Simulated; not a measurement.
# Ag2La2Sb4, PBE: a self-consistent calculation at fixed positions

Program: an electronic-structure code (development build), plane waves with its own PAW datasets. The cell matches entry 1509437 of the Crystallography Open Database, at 1.031 times its volume per atom.

## Input

Lengths are in Å, energies in eV and positions fractional. Keys for the starting density, mixing and convergence are left out.

```yaml
crystal:
  lattice:
    - [4.403569, 0.0, 0.0]
    - [0.0, 4.403569, 0.0]
    - [0.0, 0.0, 10.897293]
  atoms:
    - { symbol: Ag, position: [0.75, 0.25, 0.0] }
    - { symbol: Ag, position: [0.25, 0.75, 0.0] }
    - { symbol: La, position: [0.25, 0.25, 0.7651] }
    - { symbol: La, position: [0.75, 0.75, 0.2349] }
    - { symbol: Sb, position: [0.25, 0.25, 0.322] }
    - { symbol: Sb, position: [0.75, 0.75, 0.678] }
    - { symbol: Sb, position: [0.75, 0.25, 0.5] }
    - { symbol: Sb, position: [0.25, 0.75, 0.5] }
kpoints:
  mp_grid: { grid: [4, 4, 2], shift: [0.0, 0.0, 0.0] }
magnetization:
  spin_polarized: false
scf:
  occupations: { method: fermi_dirac }
  lower_state_search: "off"
hamiltonian:
  pseudopotentials: { kind: paw }
  xc: pbe
basis:
  ecutwfc: 420
```

## Result

- Free energy: -53619.4545 eV per cell, -6702.4318 eV per atom (its zero depends on the PAW datasets)
- Energy extrapolated to zero smearing: -53619.3834 eV per cell
- Valence electrons: 120
- k-points at the start of the run: 12
- Spin: not polarised

Electrons near each atom are the smooth valence density's integral over a sphere (radii in Å: Ag 1.40, La 1.40, Sb 1.40). The spheres may overlap, only waves up to 11 Å⁻¹ are summed, and the values aren't ionic charges.

| Atom | Electrons |
|---|---|
| Ag 1 | 17.94 |
| Ag 2 | 17.94 |
| La 3 | 8.22 |
| La 4 | 8.22 |
| Sb 5 | 13.28 |
| Sb 6 | 13.28 |
| Sb 7 | 13.21 |
| Sb 8 | 13.21 |

Long-wave Fourier components of the smooth valence density, as its integral over the cell times exp(-iG·r), in electrons:

| h k l | d, Å | Re | Im |
|---|---|---|---|
| 0 0 1 | 10.897 | -2.37 | 0.00 |
| 0 0 2 | 5.449 | 27.4 | 0.00 |
| 0 1 1 | 4.083 | -7.81 | 0.00 |
| 0 1 -1 | 4.083 | 7.81 | 0.00 |
| 1 0 1 | 4.083 | -7.81 | 0.00 |
| 1 0 -1 | 4.083 | 7.81 | 0.00 |
| 0 0 3 | 3.632 | 25.3 | 0.00 |
| 0 1 2 | 3.425 | 17.2 | 0.00 |
| 0 1 -2 | 3.425 | -17.2 | 0.00 |
| 1 0 2 | 3.425 | 17.2 | 0.00 |
| 1 0 -2 | 3.425 | -17.2 | 0.00 |
| 1 1 0 | 3.114 | 17.5 | 0.00 |
| 1 -1 0 | 3.114 | -17.5 | 0.00 |
| 1 1 1 | 2.994 | 14.5 | 0.00 |

This state isn't known to be the ground state.
